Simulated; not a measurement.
# Sr2MoFeN6, PBE +U: a self-consistent calculation at fixed positions

Program: an electronic-structure code (development build), plane waves with its own PAW datasets. The cell is a known structure type with other elements put in, at an estimated volume. It was generated, and needn't be a real material.

## Input

Lengths are in Å, energies in eV and positions fractional. Keys for the starting density, mixing and convergence are left out.

```yaml
crystal:
  lattice:
    - [0.0, 5.678979, 0.0]
    - [5.678979, 0.0, 0.0]
    - [2.83949, 2.83949, -4.029111]
  atoms:
    - { symbol: Sr, position: [0.75, 0.25, 0.5] }
    - { symbol: Sr, position: [0.25, 0.75, 0.5] }
    - { symbol: Mo, position: [0.5, 0.5, 0.0] }
    - { symbol: Fe, position: [0.0, 0.0, 0.0] }
    - { symbol: "N", position: [0.235, 0.235, 0.53] }
    - { symbol: "N", position: [0.765, 0.765, 0.47] }
    - { symbol: "N", position: [0.248, 0.248, 0.0] }
    - { symbol: "N", position: [0.248, 0.752, 0.0] }
    - { symbol: "N", position: [0.752, 0.752, 0.0] }
    - { symbol: "N", position: [0.752, 0.248, 0.0] }
kpoints:
  mp_grid: { grid: [4, 4, 5], shift: [0.0, 0.0, 0.0] }
magnetization:
  spin_polarized: false
scf:
  occupations: { method: fermi_dirac, width: 0.054 }
  lower_state_search: "off"
hamiltonian:
  pseudopotentials: { kind: paw }
  xc: pbe
  hubbard:
    projectors: all-electron-ortho-atomic
    sites:
      - { species: Fe, l: d, u_eff: 2.51 }
      - { species: Mo, l: d, u_eff: 3.98 }
basis:
  ecutwfc: 420
```

## Result

- Free energy: -18821.0555 eV per cell, -1882.1055 eV per atom (its zero depends on the PAW datasets)
- Energy extrapolated to zero smearing: -18821.0239 eV per cell
- Valence electrons: 80
- k-points at the start of the run: 27
- Spin: not polarised

Electrons near each atom are the smooth valence density's integral over a sphere (radii in Å: Sr 1.40, Mo 1.40, Fe 1.40, N 1.02). The spheres may overlap, only waves up to 11 Å⁻¹ are summed, and the values aren't ionic charges.

| Atom | Electrons |
|---|---|
| Sr 1 | 8.06 |
| Sr 2 | 8.06 |
| Mo 3 | 13.07 |
| Fe 4 | 16.79 |
| N 5 | 4.68 |
| N 6 | 4.68 |
| N 7 | 4.71 |
| N 8 | 4.71 |
| N 9 | 4.71 |
| N 10 | 4.71 |

Eigenvalues of the Hubbard occupation matrices (for one spin):

- Mo 3 4d: 0.43 0.45 0.46 0.47 0.47
- Fe 4 3d: 0.48 0.50 0.71 0.72 0.81

Long-wave Fourier components of the smooth valence density, as its integral over the cell times exp(-iG·r), in electrons:

| h k l | d, Å | Re | Im |
|---|---|---|---|
| 1 0 0 | 4.642 | 4.10 | 0.00 |
| 0 1 0 | 4.642 | 4.10 | 0.00 |
| 0 1 1 | 4.642 | 4.10 | 0.00 |
| 1 0 1 | 4.642 | 4.10 | 0.00 |
| 0 0 1 | 4.029 | 18.5 | 0.00 |
| 1 1 1 | 4.016 | 18.3 | 0.00 |
| 1 -1 0 | 4.016 | 18.3 | 0.00 |
| 1 1 0 | 2.844 | 20.4 | 0.00 |
| 1 1 2 | 2.844 | 20.4 | 0.00 |
| 1 -1 1 | 2.844 | 20.4 | 0.00 |
| 1 -1 -1 | 2.844 | 20.4 | 0.00 |
| 0 2 1 | 2.840 | 20.2 | 0.00 |
| 2 0 1 | 2.840 | 20.2 | 0.00 |
| 0 1 2 | 2.428 | 2.61 | 0.00 |

This state isn't known to be the ground state.
